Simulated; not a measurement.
# W3Nb6, r2SCAN: a self-consistent calculation at fixed positions

Program: an electronic-structure code (development build), plane waves with its own PAW datasets. The cell is a known structure type with other elements put in, at an estimated volume. It was generated, and needn't be a real material.

## Input

Lengths are in Å, energies in eV and positions fractional. Keys for the starting density, mixing and convergence are left out.

```yaml
crystal:
  lattice:
    - [4.89728065, 0.0, 0.0]
    - [-2.44864032, 4.24117404, 0.0]
    - [0.0, 0.0, 6.82172117]
  atoms:
    - { symbol: W, position: [0.5, 0.5, 0.1667] }
    - { symbol: W, position: [0.0, 0.5, 0.83337] }
    - { symbol: W, position: [0.5, 0.0, 0.50003] }
    - { symbol: Nb, position: [0.8382, 0.1618, 0.1667] }
    - { symbol: Nb, position: [0.6764, 0.8382, 0.83337] }
    - { symbol: Nb, position: [0.8382, 0.6764, 0.50003] }
    - { symbol: Nb, position: [0.1618, 0.8382, 0.1667] }
    - { symbol: Nb, position: [0.3236, 0.1618, 0.83337] }
    - { symbol: Nb, position: [0.1618, 0.3236, 0.50003] }
kpoints:
  mp_grid: { grid: [4, 4, 3], shift: [0.0, 0.0, 0.5] }
magnetization:
  spin_polarized: false
scf:
  occupations: { method: fermi_dirac }
  lower_state_search: "off"
hamiltonian:
  pseudopotentials: { kind: paw }
  xc: r2scan
basis:
  ecutwfc: 500
```

## Result

- Free energy: -58569.2583 eV per cell, -6507.6954 eV per atom (its zero depends on the PAW datasets)
- Energy extrapolated to zero smearing: -58569.1408 eV per cell
- Valence electrons: 120
- k-points at the start of the run: 8
- Spin: not polarised

Electrons near each atom are the smooth valence density's integral over a sphere (radii in Å: W 1.40, Nb 1.40). The spheres may overlap, only waves up to 11 Å⁻¹ are summed, and the values aren't ionic charges.

| Atom | Electrons |
|---|---|
| W 1 | 12.78 |
| W 2 | 12.78 |
| W 3 | 12.78 |
| Nb 4 | 11.84 |
| Nb 5 | 11.84 |
| Nb 6 | 11.84 |
| Nb 7 | 11.84 |
| Nb 8 | 11.84 |
| Nb 9 | 11.84 |

Long-wave Fourier components of the smooth valence density, as its integral over the cell times exp(-iG·r), in electrons:

| h k l | d, Å | Re | Im |
|---|---|---|---|
| 0 1 0 | 4.241 | 1.21 | 0.00 |
| 1 0 0 | 4.241 | 1.21 | 0.00 |
| 1 -1 0 | 4.241 | 1.21 | 0.00 |
| 1 0 1 | 3.602 | 0.92 | 1.58 |
| 1 0 -1 | 3.602 | 0.92 | -1.58 |
| 1 -1 1 | 3.602 | 0.92 | -1.58 |
| 1 -1 -1 | 3.602 | 0.92 | 1.58 |
| 0 1 1 | 3.602 | -1.83 | 0.00 |
| 0 1 -1 | 3.602 | -1.83 | 0.00 |
| 0 1 2 | 2.658 | 1.24 | 0.00 |
| 0 1 -2 | 2.658 | 1.24 | 0.00 |
| 1 0 2 | 2.658 | -0.62 | 1.07 |
| 1 0 -2 | 2.658 | -0.62 | -1.07 |
| 1 -1 2 | 2.658 | -0.62 | -1.07 |

This state isn't known to be the ground state.
